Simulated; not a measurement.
# Mg2Ti2O6, r2SCAN +U: a self-consistent calculation at fixed positions

Program: an electronic-structure code (development build), plane waves with its own PAW datasets. The cell is strained, with displaced atoms. It was generated, and needn't be a real material.

## Input

Lengths are in Å, energies in eV and positions fractional. Keys for the starting density, mixing and convergence are left out.

```yaml
crystal:
  lattice:
    - [4.90636, -0.081573, -0.0917]
    - [-2.523824, 4.424433, 0.048921]
    - [-2.560778, 1.505252, 4.506407]
  atoms:
    - { symbol: Mg, position: [0.362942, 0.638433, 0.074678] }
    - { symbol: Mg, position: [0.647306, 0.354407, 0.949882] }
    - { symbol: Ti, position: [0.151766, 0.856518, 0.431897], spin: 1.0 }
    - { symbol: Ti, position: [0.863651, 0.147546, 0.564691], spin: 1.0 }
    - { symbol: O, position: [0.575045, 0.789581, 0.744874] }
    - { symbol: O, position: [0.237381, 0.055003, 0.736889] }
    - { symbol: O, position: [0.959169, 0.421655, 0.753121] }
    - { symbol: O, position: [0.427261, 0.21078, 0.269893] }
    - { symbol: O, position: [0.776569, 0.96257, 0.257136] }
    - { symbol: O, position: [0.048638, 0.559296, 0.264115] }
kpoints:
  mp_grid: { grid: [5, 4, 4], shift: [0.0, 0.0, 0.5] }
magnetization:
  spin_polarized: true
scf:
  occupations: { method: fermi_dirac }
  lower_state_search: "off"
hamiltonian:
  pseudopotentials: { kind: paw }
  xc: r2scan
  hubbard:
    projectors: all-electron-ortho-atomic
    sites: [{ species: Ti, l: d, u_eff: 5.55 }]
basis:
  ecutwfc: 500
```

## Result

- Free energy: -12279.8441 eV per cell, -1227.9844 eV per atom (its zero depends on the PAW datasets)
- Energy extrapolated to zero smearing: -12279.8441 eV per cell
- Valence electrons: 80
- k-points at the start of the run: 40
- Spin: collinear, with every site's spin moment under 0.01 μB

Electrons near each atom are the smooth valence density's integral over a sphere (radii in Å: Mg 1.40, Ti 1.40, O 0.95). The spheres may overlap, only waves up to 11 Å⁻¹ are summed, and the values aren't ionic charges.

| Atom | Electrons |
|---|---|
| Mg 1 | 9.78 |
| Mg 2 | 9.86 |
| Ti 3 | 12.47 |
| Ti 4 | 12.49 |
| O 5 | 5.91 |
| O 6 | 5.90 |
| O 7 | 5.86 |
| O 8 | 5.96 |
| O 9 | 5.91 |
| O 10 | 5.90 |

Long-wave Fourier components of the smooth valence density, as the integral over the cell of the density times exp(-iG·r), in electrons:

| h k l | d, Å | Re | Im |
|---|---|---|---|
| 0 0 1 | 4.457 | -3.24 | -1.25 |
| 1 -1 -1 | 4.168 | 3.68 | -0.27 |
| 0 1 0 | 4.163 | 3.69 | -1.52 |
| 1 0 0 | 3.988 | 2.58 | -0.40 |
| 0 1 1 | 3.666 | -11.3 | 0.65 |
| 1 0 -1 | 3.621 | -10.6 | 0.96 |
| 1 -1 0 | 3.585 | -10.9 | 1.22 |
| 1 -1 -2 | 2.692 | -20.0 | -0.50 |
| 0 1 -1 | 2.657 | -21.2 | -0.70 |
| 1 0 1 | 2.580 | -20.2 | 1.85 |
| 1 -2 -1 | 2.546 | 13.9 | -0.30 |
| 1 1 0 | 2.474 | 12.5 | -0.88 |
| 2 -1 -1 | 2.451 | 14.7 | -1.24 |
| 1 0 -2 | 2.292 | -1.74 | 0.20 |

This state isn't known to be the ground state.
